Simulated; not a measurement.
# Pr2O6Co2, r2SCAN: a self-consistent calculation at fixed positions

Program: an electronic-structure code (development build), plane waves with its own PAW datasets. The cell is strained, with displaced atoms. It was generated, and needn't be a real material.

## Input

Lengths are in Å, energies in eV and positions fractional. Keys for the starting density, mixing and convergence are left out.

```yaml
crystal:
  lattice:
    - [3.747377, -0.000115, -3.747489]
    - [-8.3e-05, 3.746864, 3.2e-05]
    - [3.747103, -5.1e-05, 3.747215]
  atoms:
    - { symbol: Pr, position: [0.007648, 0.003891, 0.001367] }
    - { symbol: Pr, position: [0.508522, 0.006831, 0.487145] }
    - { symbol: O, position: [0.240061, 0.441551, 0.253774] }
    - { symbol: O, position: [0.748598, 0.543626, 0.730281] }
    - { symbol: O, position: [0.255304, 0.520846, 0.774232] }
    - { symbol: O, position: [0.734845, 0.497324, 0.248093] }
    - { symbol: O, position: [0.014586, 0.968865, 0.509438] }
    - { symbol: O, position: [0.482723, 0.005425, 0.004816] }
    - { symbol: Co, position: [0.005799, 0.489208, 0.478476] }
    - { symbol: Co, position: [0.512358, 0.49283, 0.008103] }
kpoints:
  mp_grid: { grid: [4, 5, 4], shift: [0.5, 0.0, 0.5] }
magnetization:
  spin_polarized: false
scf:
  occupations: { method: gaussian, width: 0.0233 }
  lower_state_search: standard
hamiltonian:
  pseudopotentials: { kind: paw }
  xc: r2scan
basis:
  ecutwfc: 500
```

## Result

- Free energy: -27576.9036 eV per cell, -2757.6904 eV per atom (its zero depends on the PAW datasets)
- Energy extrapolated to zero smearing: -27576.9000 eV per cell
- Valence electrons: 96
- k-points at the start of the run: 40
- Spin: not polarised

Electrons near each atom are the smooth valence density's integral over a sphere (radii in Å: Pr 1.40, O 0.95, Co 1.39). The spheres may overlap, only waves up to 11 Å⁻¹ are summed, and the values aren't ionic charges.

| Atom | Electrons |
|---|---|
| Pr 1 | 10.30 |
| Pr 2 | 10.30 |
| O 3 | 5.84 |
| O 4 | 5.73 |
| O 5 | 5.74 |
| O 6 | 5.85 |
| O 7 | 5.77 |
| O 8 | 5.78 |
| Co 9 | 18.39 |
| Co 10 | 18.51 |

Long-wave Fourier components of the smooth valence density, as its integral over the cell times exp(-iG·r), in electrons:

| h k l | d, Å | Re | Im |
|---|---|---|---|
| 1 0 0 | 5.300 | -0.37 | -0.47 |
| 0 0 1 | 5.299 | 0.24 | -3.55 |
| 1 0 -1 | 3.747 | -22.8 | -0.28 |
| 1 0 1 | 3.747 | -22.8 | -0.71 |
| 0 1 0 | 3.747 | -22.5 | -1.10 |
| 1 -1 0 | 3.059 | 2.40 | -2.32 |
| 0 1 -1 | 3.059 | 3.69 | -2.60 |
| 1 1 0 | 3.059 | -1.86 | -0.85 |
| 0 1 1 | 3.059 | -3.89 | 1.24 |
| 2 0 0 | 2.650 | 23.9 | -4.61 |
| 0 0 2 | 2.650 | 23.9 | 2.21 |
| 1 -1 -1 | 2.650 | 24.1 | -2.10 |
| 1 -1 1 | 2.650 | 23.7 | -0.39 |
| 1 1 -1 | 2.650 | 24.8 | -3.11 |

This state isn't known to be the ground state.
